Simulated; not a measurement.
# YSi2Ni2, PBE: a self-consistent calculation at fixed positions

Program: an electronic-structure code (development build), plane waves with its own PAW datasets. The cell is a known structure type with other elements put in, at an estimated volume. It was generated, and needn't be a real material.

## Input

Lengths are in Å, energies in eV and positions fractional. Keys for the starting density, mixing and convergence are left out.

```yaml
crystal:
  lattice:
    - [0.0, 3.985709, 0.0]
    - [3.985709, 0.0, 0.0]
    - [1.992854, 1.992854, -4.700485]
  atoms:
    - { symbol: "Y", position: [0.0, 0.0, 0.0] }
    - { symbol: Si, position: [0.375, 0.375, 0.25] }
    - { symbol: Si, position: [0.625, 0.625, 0.75] }
    - { symbol: Ni, position: [0.75, 0.25, 0.5] }
    - { symbol: Ni, position: [0.25, 0.75, 0.5] }
kpoints:
  mp_grid: { grid: [5, 5, 4], shift: [0.0, 0.0, 0.0] }
magnetization:
  spin_polarized: false
scf:
  occupations: { method: gaussian, width: 0.0113 }
  lower_state_search: "off"
hamiltonian:
  pseudopotentials: { kind: paw }
  xc: pbe
basis:
  ecutwfc: 420
```

## Result

- Free energy: -16804.0058 eV per cell, -3360.8012 eV per atom (its zero depends on the PAW datasets)
- Energy extrapolated to zero smearing: -16804.0055 eV per cell
- Valence electrons: 55
- k-points at the start of the run: 33
- Spin: not polarised

Electrons near each atom are the smooth valence density's integral over a sphere (radii in Å: Y 1.40, Si 1.40, Ni 1.38). The spheres may overlap, only waves up to 11 Å⁻¹ are summed, and the values aren't ionic charges.

| Atom | Electrons |
|---|---|
| Y 1 | 8.93 |
| Si 2 | 3.77 |
| Si 3 | 3.77 |
| Ni 4 | 17.99 |
| Ni 5 | 17.99 |

Long-wave Fourier components of the smooth valence density, as its integral over the cell times exp(-iG·r), in electrons:

| h k l | d, Å | Re | Im |
|---|---|---|---|
| 0 0 1 | 4.700 | -24.0 | 0.00 |
| 0 1 0 | 3.670 | 4.00 | 0.00 |
| 0 1 1 | 3.670 | 4.00 | 0.00 |
| 1 0 0 | 3.670 | 4.00 | 0.00 |
| 1 0 1 | 3.670 | 4.00 | 0.00 |
| 1 -1 0 | 2.818 | -19.8 | 0.00 |
| 1 1 1 | 2.818 | -19.8 | 0.00 |
| 0 1 2 | 2.463 | 4.74 | 0.00 |
| 0 1 -1 | 2.463 | 4.74 | 0.00 |
| 1 0 2 | 2.463 | 4.74 | 0.00 |
| 1 0 -1 | 2.463 | 4.74 | 0.00 |
| 1 1 0 | 2.417 | 28.0 | 0.00 |
| 1 1 2 | 2.417 | 28.0 | 0.00 |
| 1 -1 1 | 2.417 | 28.0 | 0.00 |

This state isn't known to be the ground state.
